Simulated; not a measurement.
# Se3, r2SCAN: a self-consistent calculation at fixed positions

Program: an electronic-structure code (development build), plane waves with its own PAW datasets. The cell matches entry 1534711 of the Crystallography Open Database, at 0.997 times its volume per atom.

## Input

Lengths are in Å, energies in eV and positions fractional. Keys for the starting density, mixing and convergence are left out.

```yaml
crystal:
  lattice:
    - [4.29552543, 0.0, 0.0]
    - [-2.14776272, 3.72003491, 0.0]
    - [0.0, 0.0, 4.88491148]
  atoms:
    - { symbol: Se, position: [0.218, 0.0, 0.3333] }
    - { symbol: Se, position: [0.0, 0.218, 0.66663] }
    - { symbol: Se, position: [0.782, 0.782, 0.99997] }
kpoints:
  mp_grid: { grid: [5, 5, 4], shift: [0.0, 0.0, 0.5] }
magnetization:
  spin_polarized: false
scf:
  occupations: { method: fermi_dirac }
  lower_state_search: "off"
hamiltonian:
  pseudopotentials: { kind: paw }
  xc: r2scan
basis:
  ecutwfc: 500
```

## Result

- Free energy: -16434.2170 eV per cell, -5478.0723 eV per atom (its zero depends on the PAW datasets)
- Energy extrapolated to zero smearing: -16434.2170 eV per cell
- Valence electrons: 48
- k-points at the start of the run: 14
- Spin: not polarised

Electrons near each atom are the smooth valence density's integral over a sphere (radii in Å: Se 1.40). The spheres may overlap, only waves up to 11 Å⁻¹ are summed, and the values aren't ionic charges.

| Atom | Electrons |
|---|---|
| Se 1 | 15.11 |
| Se 2 | 15.11 |
| Se 3 | 15.11 |

Long-wave Fourier components of the smooth valence density, as its integral over the cell times exp(-iG·r), in electrons:

| h k l | d, Å | Re | Im |
|---|---|---|---|
| 1 0 0 | 3.720 | 17.0 | 0.00 |
| 1 -1 0 | 3.720 | 17.0 | 0.00 |
| 0 1 0 | 3.720 | 17.0 | 0.00 |
| 0 1 1 | 2.960 | 4.77 | 8.26 |
| 0 1 -1 | 2.960 | -13.4 | 23.2 |
| 1 0 1 | 2.960 | -13.4 | 23.2 |
| 1 0 -1 | 2.960 | 4.77 | 8.26 |
| 1 -1 1 | 2.960 | -9.54 | 0.00 |
| 1 -1 -1 | 2.960 | 26.8 | -0.01 |
| 1 -2 0 | 2.148 | -4.40 | -12.9 |
| 2 -1 0 | 2.148 | -4.40 | 12.9 |
| 1 1 0 | 2.148 | -4.40 | -12.9 |
| 0 1 2 | 2.042 | -10.0 | 17.3 |
| 0 1 -2 | 2.042 | 3.68 | 6.37 |

This state isn't known to be the ground state.
